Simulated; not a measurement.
# BaAlGeCl, PBE: a self-consistent calculation at fixed positions

Program: an electronic-structure code (development build), plane waves with its own PAW datasets. The cell is a known structure type with other elements put in, at an estimated volume. It was generated, and needn't be a real material.

## Input

Lengths are in Å, energies in eV and positions fractional. Keys for the starting density, mixing and convergence are left out.

```yaml
crystal:
  lattice:
    - [2.341292, 4.055235, 0.0]
    - [-2.341292, 4.055235, 0.0]
    - [0.0, 0.0, 5.621528]
  atoms:
    - { symbol: Ba, position: [0.0, 0.0, 0.0] }
    - { symbol: Al, position: [0.66667, 0.66666, 0.5395] }
    - { symbol: Ge, position: [0.33333, 0.33334, 0.4551] }
    - { symbol: Cl, position: [0.66667, 0.66666, 0.8703] }
kpoints:
  mp_grid: { grid: [5, 5, 3], shift: [0.0, 0.0, 0.0] }
magnetization:
  spin_polarized: false
scf:
  occupations: { method: gaussian, width: 0.0148 }
  lower_state_search: "off"
hamiltonian:
  pseudopotentials: { kind: paw }
  xc: pbe
basis:
  ecutwfc: 420
```

## Result

- Free energy: -11862.7358 eV per cell, -2965.6840 eV per atom (its zero depends on the PAW datasets)
- Energy extrapolated to zero smearing: -11862.7358 eV per cell
- Valence electrons: 34
- k-points at the start of the run: 12
- Spin: not polarised

Electrons near each atom are the smooth valence density's integral over a sphere (radii in Å: Ba 1.40, Al 1.40, Ge 1.40, Cl 1.28). The spheres may overlap, only waves up to 11 Å⁻¹ are summed, and the values aren't ionic charges.

| Atom | Electrons |
|---|---|
| Ba 1 | 7.44 |
| Al 2 | 2.69 |
| Ge 3 | 12.82 |
| Cl 4 | 6.60 |

Long-wave Fourier components of the smooth valence density, as its integral over the cell times exp(-iG·r), in electrons:

| h k l | d, Å | Re | Im |
|---|---|---|---|
| 0 0 1 | 5.622 | -2.90 | 1.09 |
| 0 1 0 | 4.055 | -3.40 | -4.69 |
| 1 0 0 | 4.055 | -3.40 | -4.69 |
| 1 1 0 | 4.055 | -3.40 | 4.69 |
| 0 1 1 | 3.289 | 2.77 | 10.1 |
| 0 1 -1 | 3.289 | 13.0 | 10.3 |
| 1 0 1 | 3.289 | 2.77 | 10.1 |
| 1 0 -1 | 3.289 | 13.0 | 10.3 |
| 1 1 1 | 3.289 | 13.0 | -10.3 |
| 1 1 -1 | 3.289 | 2.77 | -10.1 |
| 0 0 2 | 2.811 | 10.9 | 7.97 |
| 1 2 0 | 2.341 | 12.3 | 0.00 |
| 1 -1 0 | 2.341 | 12.3 | 0.00 |
| 2 1 0 | 2.341 | 12.3 | 0.00 |

This state isn't known to be the ground state.
